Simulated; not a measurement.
# CoCl2S, PBE: a self-consistent calculation at fixed positions

Program: an electronic-structure code (development build), plane waves with its own PAW datasets. The system is an isolated atom, molecule or cluster in a periodic box.

## Input

Lengths are in Å, energies in eV and positions fractional. Keys for the starting density, mixing and convergence are left out.

```yaml
crystal:
  lattice:
    - [12.134593, 0.0, 0.0]
    - [0.0, 13.498734, 0.0]
    - [0.0, 0.0, 12.433278]
  atoms:
    - { symbol: Co, position: [0.52035393, 0.506676424, 0.46245926] }
    - { symbol: Cl, position: [0.40190619, 0.50258327, 0.607748839] }
    - { symbol: Cl, position: [0.59809381, 0.361290746, 0.396543542] }
    - { symbol: S, position: [0.561587854, 0.638709254, 0.392251161] }
kpoints:
  mp_grid: { grid: [1, 1, 1], shift: [0.0, 0.0, 0.0] }
magnetization:
  spin_polarized: false
scf:
  occupations: { method: fermi_dirac }
  lower_state_search: "off"
hamiltonian:
  pseudopotentials: { kind: paw }
  xc: pbe
basis:
  ecutwfc: 420
```

## Result

- Free energy: -8185.7132 eV per cell, -2046.4283 eV per atom (its zero depends on the PAW datasets)
- Energy extrapolated to zero smearing: -8185.4994 eV per cell
- Valence electrons: 37
- k-points at the start of the run: 1
- Spin: not polarised

Electrons near each atom are the smooth valence density's integral over a sphere (radii in Å: Co 1.39, Cl 1.28, S 1.32). The spheres may overlap, only waves up to 11 Å⁻¹ are summed, and the values aren't ionic charges.

| Atom | Electrons |
|---|---|
| Co 1 | 16.44 |
| Cl 2 | 6.06 |
| Cl 3 | 6.05 |
| S 4 | 5.08 |

Long-wave Fourier components of the smooth valence density, as its integral over the cell times exp(-iG·r), in electrons:

| h k l | d, Å | Re | Im |
|---|---|---|---|
| 0 1 0 | 13.499 | -31.5 | -0.09 |
| 0 0 1 | 12.433 | -31.1 | -7.23 |
| 1 0 0 | 12.135 | -32.6 | 4.22 |
| 0 1 1 | 9.145 | 26.6 | 4.45 |
| 0 1 -1 | 9.145 | 27.3 | -4.41 |
| 1 1 0 | 9.024 | 29.4 | -2.54 |
| 1 -1 0 | 9.024 | 26.7 | -1.55 |
| 1 0 1 | 8.684 | 34.1 | 3.09 |
| 1 0 -1 | 8.684 | 21.4 | -10.3 |
| 1 1 1 | 7.303 | -30.2 | -2.68 |
| 1 1 -1 | 7.303 | -20.3 | 7.48 |
| 1 -1 1 | 7.303 | -28.2 | -2.14 |
| 1 -1 -1 | 7.303 | -18.3 | 5.23 |
| 0 2 0 | 6.749 | 19.9 | -0.42 |

This state isn't known to be the ground state.
